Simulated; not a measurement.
# K4HgP2, r2SCAN50: a self-consistent calculation at fixed positions

Program: an electronic-structure code (development build), plane waves with its own PAW datasets. The cell is a known structure type with other elements put in, then strained and with its atoms displaced. It was generated, and needn't be a real material.

## Input

Lengths are in Å, energies in eV and positions fractional. Keys for the starting density, mixing and convergence are left out.

```yaml
crystal:
  lattice:
    - [5.824361, -0.009706, 0.048725]
    - [-2.920586, 4.907565, -0.039944]
    - [0.088132, -3.298946, 9.570251]
  atoms:
    - { symbol: K, position: [0.196649, 0.354693, 0.621044] }
    - { symbol: K, position: [0.816125, 0.584573, 0.341812] }
    - { symbol: Hg, position: [0.053018, 0.0389, 0.990288] }
    - { symbol: P, position: [0.061904, 0.18041, 0.288603] }
    - { symbol: P, position: [0.896527, 0.77975, 0.728386] }
    - { symbol: K, position: [0.41581, 0.843609, 0.267932] }
    - { symbol: K, position: [0.608488, 0.241428, 0.784708] }
kpoints:
  mp_grid: { grid: [2, 3, 1], shift: [0, 0, 0] }
magnetization:
  spin_polarized: false
scf:
  occupations: { method: fermi_dirac, width: 0.0107 }
hamiltonian:
  pseudopotentials: { kind: paw }
  xc: r2scan50
basis:
  ecutwfc: 500
```

## Result

The hybrid ran on the mesh above. Its free energy and density were then corrected to a 4×4×2 mesh, by adding the change that an r2SCAN run showed between the two meshes.

- Free energy: -21510.9500 eV per cell, -3072.9929 eV per atom (its zero depends on the PAW datasets)
- Valence electrons: 66
- k-points at the start of the run: 4
- Spin: not polarised

Electrons near each atom are the smooth valence density's integral over a sphere (radii in Å: K 1.40, Hg 1.40, P 1.39). The spheres may overlap, only waves up to 11 Å⁻¹ are summed, and the values aren't ionic charges.

| Atom | Electrons |
|---|---|
| K 1 | 7.83 |
| K 2 | 7.85 |
| Hg 3 | 18.52 |
| P 4 | 4.23 |
| P 5 | 4.30 |
| K 6 | 7.84 |
| K 7 | 7.86 |

Long-wave Fourier components of the smooth valence density, as its integral over the cell times exp(-iG·r), in electrons:

| h k l | d, Å | Re | Im |
|---|---|---|---|
| 0 0 1 | 9.559 | 7.50 | -0.13 |
| 1 0 0 | 4.935 | 15.9 | -4.00 |
| 1 -1 0 | 4.925 | 15.8 | -4.53 |
| 0 1 -1 | 4.838 | 9.12 | -2.55 |
| 0 0 2 | 4.779 | -6.09 | 6.59 |
| 1 -1 1 | 4.760 | 15.0 | 0.96 |
| 1 0 -1 | 4.705 | 11.7 | -3.12 |
| 0 1 0 | 4.630 | 12.1 | -6.63 |
| 1 0 1 | 4.123 | 9.25 | -2.10 |
| 1 -1 -1 | 4.075 | 8.56 | -7.51 |
| 0 1 -2 | 4.059 | 15.0 | -7.04 |
| 1 -1 2 | 3.809 | 30.2 | -0.41 |
| 1 0 -2 | 3.748 | 27.8 | -7.77 |
| 0 1 1 | 3.715 | 30.5 | -4.27 |

This state isn't known to be the ground state.
